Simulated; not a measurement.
# Lu4Tb2Si4, PBE +U: a self-consistent calculation at fixed positions

Program: an electronic-structure code (development build), plane waves with its own PAW datasets. The cell is a known structure type with other elements put in, at an estimated volume. It was generated, and needn't be a real material.

## Input

Lengths are in Å, energies in eV and positions fractional. Keys for the starting density, mixing and convergence are left out.

```yaml
crystal:
  lattice:
    - [4.45269663, 4.45269663, 0.0]
    - [6.67904495, 2.22634832, -5.12799352]
    - [2.22634832, 6.67904495, -5.12799352]
  atoms:
    - { symbol: Lu, position: [0.25, 0.0, 0.5] }
    - { symbol: Lu, position: [0.75, 0.5, 0.0] }
    - { symbol: Lu, position: [0.25, 0.5, 0.0] }
    - { symbol: Lu, position: [0.75, 0.0, 0.5] }
    - { symbol: Tb, position: [0.0, 0.0, 0.0], spin: 6.0 }
    - { symbol: Tb, position: [0.5, 0.5, 0.5], spin: 6.0 }
    - { symbol: Si, position: [0.242, 0.129, 0.129] }
    - { symbol: Si, position: [0.742, 0.629, 0.629] }
    - { symbol: Si, position: [0.258, 0.371, 0.371] }
    - { symbol: Si, position: [0.758, 0.871, 0.871] }
kpoints:
  mp_grid: { grid: [5, 4, 4], shift: [0.0, 0.5, 0.5] }
magnetization:
  spin_polarized: true
scf:
  occupations: { method: fermi_dirac }
hamiltonian:
  pseudopotentials: { kind: paw }
  xc: pbe
  hubbard:
    projectors: all-electron-ortho-atomic
    sites: [{ species: Tb, l: f, u_eff: 4.34 }]
basis:
  ecutwfc: 420
```

## Result

- Free energy: -81359.6242 eV per cell, -8135.9624 eV per atom (its zero depends on the PAW datasets)
- Energy extrapolated to zero smearing: -81359.5182 eV per cell
- Valence electrons: 154
- k-points at the start of the run: 26
- Spin: collinear
- Total spin moment of the cell: about 12.4 μB

Electrons near each atom are the smooth valence density's integral over a sphere (radii in Å: Lu 1.40, Tb 1.40, Si 1.40). The spheres may overlap, only waves up to 11 Å⁻¹ are summed, and the values aren't ionic charges. The spin moments are the program's own, from other spheres that don't overlap.

| Atom | Electrons | Spin moment, μB |
|---|---|---|
| Lu 1 | 23.40 | 0.00 |
| Lu 2 | 23.40 | 0.00 |
| Lu 3 | 23.40 | 0.00 |
| Lu 4 | 23.40 | 0.00 |
| Tb 5 | 16.65 | 6.12 |
| Tb 6 | 16.65 | 6.12 |
| Si 7 | 3.70 | -0.02 |
| Si 8 | 3.70 | -0.02 |
| Si 9 | 3.70 | -0.02 |
| Si 10 | 3.70 | -0.02 |

Long-wave Fourier components of the smooth valence density, as its integral over the cell times exp(-iG·r), in electrons:

| h k l | d, Å | Re | Im |
|---|---|---|---|
| 0 1 1 | 5.128 | -56.2 | 0.00 |
| 1 1 2 | 4.084 | 22.2 | 0.00 |
| 1 0 1 | 4.084 | 22.2 | 0.00 |
| 1 1 0 | 4.084 | 22.2 | 0.00 |
| 1 2 1 | 4.084 | 22.2 | 0.00 |
| 2 2 2 | 3.148 | -41.8 | 0.00 |
| 0 1 -1 | 3.148 | -41.8 | 0.00 |
| 1 2 3 | 2.712 | 23.7 | 0.00 |
| 1 3 2 | 2.712 | 23.7 | 0.00 |
| 1 0 -1 | 2.712 | 23.7 | 0.00 |
| 1 -1 0 | 2.712 | 23.7 | 0.00 |
| 2 3 3 | 2.683 | 84.6 | 0.00 |
| 0 0 2 | 2.683 | 84.6 | 0.00 |
| 0 2 0 | 2.683 | 84.6 | 0.00 |

This state isn't known to be the ground state. An open f shell has many self-consistent states, and a run often ends in a higher one.
